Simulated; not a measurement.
# NiPd2Cr, PBE: a self-consistent calculation at fixed positions

Program: an electronic-structure code (development build), plane waves with its own PAW datasets. The cell is a known structure type with other elements put in, then strained and with its atoms displaced. It was generated, and needn't be a real material.

## Input

Lengths are in Å, energies in eV and positions fractional. Keys for the starting density, mixing and convergence are left out.

```yaml
crystal:
  lattice:
    - [3.757166, -0.015994, 0.000111]
    - [-0.015994, 3.792872, 0.042827]
    - [0.000109, 0.042008, 3.685639]
  atoms:
    - { symbol: Ni, position: [0.492192, 0.510823, 0.012821] }
    - { symbol: Pd, position: [0.999244, 0.482954, 0.491027] }
    - { symbol: Pd, position: [0.514624, 0.985224, 0.508951] }
    - { symbol: Cr, position: [0.03085, 0.990387, 0.001163] }
kpoints:
  mp_grid: { grid: [5, 5, 5], shift: [0.5, 0.5, 0.5] }
magnetization:
  spin_polarized: false
scf:
  occupations: { method: fermi_dirac, width: 0.0329 }
  lower_state_search: "off"
hamiltonian:
  pseudopotentials: { kind: paw }
  xc: pbe
basis:
  ecutwfc: 420
```

## Result

- Free energy: -23162.4110 eV per cell, -5790.6027 eV per atom (its zero depends on the PAW datasets)
- Energy extrapolated to zero smearing: -23162.3884 eV per cell
- Valence electrons: 68
- k-points at the start of the run: 63
- Spin: not polarised

Electrons near each atom are the smooth valence density's integral over a sphere (radii in Å: Ni 1.38, Pd 1.40, Cr 1.40). The spheres may overlap, only waves up to 11 Å⁻¹ are summed, and the values aren't ionic charges.

| Atom | Electrons |
|---|---|
| Ni 1 | 17.82 |
| Pd 2 | 17.57 |
| Pd 3 | 17.58 |
| Cr 4 | 13.46 |

Long-wave Fourier components of the smooth valence density, as its integral over the cell times exp(-iG·r), in electrons:

| h k l | d, Å | Re | Im |
|---|---|---|---|
| 0 1 0 | 3.792 | -4.26 | 1.48 |
| 1 0 0 | 3.757 | -4.42 | -1.50 |
| 0 0 1 | 3.685 | -1.34 | -1.27 |
| 1 -1 0 | 2.680 | 0.24 | 2.35 |
| 0 1 1 | 2.673 | -4.21 | 3.69 |
| 1 1 0 | 2.658 | 0.40 | -2.56 |
| 1 0 1 | 2.631 | -4.45 | -3.48 |
| 1 0 -1 | 2.631 | -4.23 | -3.06 |
| 0 1 -1 | 2.613 | -4.11 | -0.58 |
| 1 -1 -1 | 2.184 | 34.4 | -1.94 |
| 1 1 1 | 2.172 | 34.6 | -1.18 |
| 1 -1 1 | 2.151 | 34.0 | -3.75 |
| 1 1 -1 | 2.139 | 34.2 | 0.71 |
| 0 2 0 | 1.896 | 29.3 | 2.08 |

This state isn't known to be the ground state.
